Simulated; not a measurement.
# Mg4Ge2O8, PBE: a self-consistent calculation at fixed positions

Program: an electronic-structure code (development build), plane waves with its own PAW datasets. The cell is strained, with displaced atoms. It was generated, and needn't be a real material.

## Input

Lengths are in Å, energies in eV and positions fractional. Keys for the starting density, mixing and convergence are left out.

```yaml
crystal:
  lattice:
    - [-0.124018, 4.192328, 4.190239]
    - [4.121491, -0.142675, 4.208896]
    - [3.97297, 4.062464, 0.005846]
  atoms:
    - { symbol: Mg, position: [0.004832, 0.001684, 0.987674] }
    - { symbol: Mg, position: [0.503475, 0.006494, 0.990652] }
    - { symbol: Mg, position: [0.994507, 0.006937, 0.490631] }
    - { symbol: Mg, position: [0.998282, 0.492882, 0.023607] }
    - { symbol: Ge, position: [0.631818, 0.626903, 0.614577] }
    - { symbol: Ge, position: [0.367217, 0.38476, 0.372379] }
    - { symbol: O, position: [0.754962, 0.753665, 0.257316] }
    - { symbol: O, position: [0.255057, 0.744746, 0.246937] }
    - { symbol: O, position: [0.750233, 0.753081, 0.7576] }
    - { symbol: O, position: [0.757622, 0.257631, 0.243309] }
    - { symbol: O, position: [0.747007, 0.248907, 0.754984] }
    - { symbol: O, position: [0.241443, 0.259841, 0.745467] }
    - { symbol: O, position: [0.244784, 0.747463, 0.740393] }
    - { symbol: O, position: [0.247093, 0.257542, 0.245303] }
kpoints:
  mp_grid: { grid: [4, 4, 4], shift: [0.5, 0.0, 0.5] }
magnetization:
  spin_polarized: false
scf:
  occupations: { method: fermi_dirac }
  lower_state_search: "off"
hamiltonian:
  pseudopotentials: { kind: paw }
  xc: pbe
basis:
  ecutwfc: 420
```

## Result

- Free energy: -20836.4823 eV per cell, -1488.3202 eV per atom (its zero depends on the PAW datasets)
- Energy extrapolated to zero smearing: -20836.4823 eV per cell
- Valence electrons: 116
- k-points at the start of the run: 32
- Spin: not polarised

Electrons near each atom are the smooth valence density's integral over a sphere (radii in Å: Mg 1.40, Ge 1.40, O 0.95). The spheres may overlap, only waves up to 11 Å⁻¹ are summed, and the values aren't ionic charges.

| Atom | Electrons |
|---|---|
| Mg 1 | 9.70 |
| Mg 2 | 9.68 |
| Mg 3 | 9.72 |
| Mg 4 | 9.88 |
| Ge 5 | 14.41 |
| Ge 6 | 14.51 |
| O 7 | 5.87 |
| O 8 | 5.79 |
| O 9 | 5.78 |
| O 10 | 5.76 |
| O 11 | 5.76 |
| O 12 | 5.81 |
| O 13 | 5.74 |
| O 14 | 5.83 |

Long-wave Fourier components of the smooth valence density, as the integral over the cell of the density times exp(-iG·r), in electrons:

| h k l | d, Å | Re | Im |
|---|---|---|---|
| 0 1 0 | 4.931 | -0.86 | -0.55 |
| 1 0 0 | 4.902 | 1.93 | 0.27 |
| 1 1 1 | 4.709 | -0.93 | 0.74 |
| 0 0 1 | 4.700 | 0.14 | -1.22 |
| 1 1 0 | 4.197 | -0.44 | 0.16 |
| 1 0 1 | 4.192 | -0.54 | -1.16 |
| 0 1 1 | 4.103 | 1.03 | 1.08 |
| 1 -1 0 | 3.033 | 18.7 | 2.34 |
| 0 1 -1 | 2.970 | 18.6 | -4.21 |
| 2 1 1 | 2.962 | -18.6 | -0.17 |
| 1 2 1 | 2.942 | -18.4 | 0.95 |
| 1 0 -1 | 2.925 | 18.3 | 0.90 |
| 1 1 2 | 2.841 | -18.0 | 0.44 |
| 1 -1 1 | 2.574 | -24.9 | -0.80 |

This state isn't known to be the ground state.
